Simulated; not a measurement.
# Pr2Fe4, PBE: a self-consistent calculation at fixed positions

Program: an electronic-structure code (development build), plane waves with its own PAW datasets. The cell is disordered. It was generated, and needn't be a real material.

## Input

Lengths are in Å, energies in eV and positions fractional. Keys for the starting density, mixing and convergence are left out.

```yaml
crystal:
  lattice:
    - [5.739866, 0.443037, -0.98385]
    - [-0.198825, 5.238978, 0.074528]
    - [-0.611401, -0.357419, 4.278299]
  atoms:
    - { symbol: Pr, position: [0.929109, 0.83701, 0.725847] }
    - { symbol: Pr, position: [0.451125, 0.249026, 0.07248] }
    - { symbol: Fe, position: [0.047943, 0.170115, 0.300667] }
    - { symbol: Fe, position: [0.425162, 0.738146, 0.022498] }
    - { symbol: Fe, position: [0.41319, 0.910255, 0.532121] }
    - { symbol: Fe, position: [0.819157, 0.339715, 0.664957] }
kpoints:
  mp_grid: { grid: [3, 4, 5], shift: [0.0, 0.5, 0.0] }
magnetization:
  spin_polarized: false
scf:
  occupations: { method: fermi_dirac }
  lower_state_search: "off"
hamiltonian:
  pseudopotentials: { kind: paw }
  xc: pbe
basis:
  ecutwfc: 420
```

## Result

- Free energy: -31786.2680 eV per cell, -5297.7113 eV per atom (its zero depends on the PAW datasets)
- Energy extrapolated to zero smearing: -31785.9006 eV per cell
- Valence electrons: 90
- k-points at the start of the run: 30
- Spin: not polarised

Electrons near each atom are the smooth valence density's integral over a sphere (radii in Å: Pr 1.40, Fe 1.40). The spheres may overlap, only waves up to 11 Å⁻¹ are summed, and the values aren't ionic charges.

| Atom | Electrons |
|---|---|
| Pr 1 | 10.54 |
| Pr 2 | 10.60 |
| Fe 3 | 15.49 |
| Fe 4 | 15.76 |
| Fe 5 | 15.73 |
| Fe 6 | 15.52 |

Long-wave Fourier components of the smooth valence density, as its integral over the cell times exp(-iG·r), in electrons:

| h k l | d, Å | Re | Im |
|---|---|---|---|
| 1 0 0 | 5.550 | -5.82 | -3.94 |
| 0 1 0 | 5.232 | 15.3 | -4.10 |
| 0 0 1 | 4.115 | -4.78 | 4.00 |
| 1 0 -1 | 3.940 | 2.69 | -9.06 |
| 1 1 0 | 3.841 | 8.99 | -31.4 |
| 1 -1 0 | 3.774 | -12.9 | 8.26 |
| 0 1 -1 | 3.324 | -0.83 | 13.3 |
| 1 1 -1 | 3.250 | 10.7 | 10.6 |
| 0 1 1 | 3.152 | -18.0 | 2.11 |
| 1 -1 -1 | 3.054 | -0.07 | 19.6 |
| 1 0 1 | 2.904 | -26.0 | -4.92 |
| 2 0 0 | 2.775 | 20.5 | 27.3 |
| 2 0 -1 | 2.725 | 21.3 | 11.9 |
| 0 2 0 | 2.616 | -22.3 | 12.3 |

This state isn't known to be the ground state.
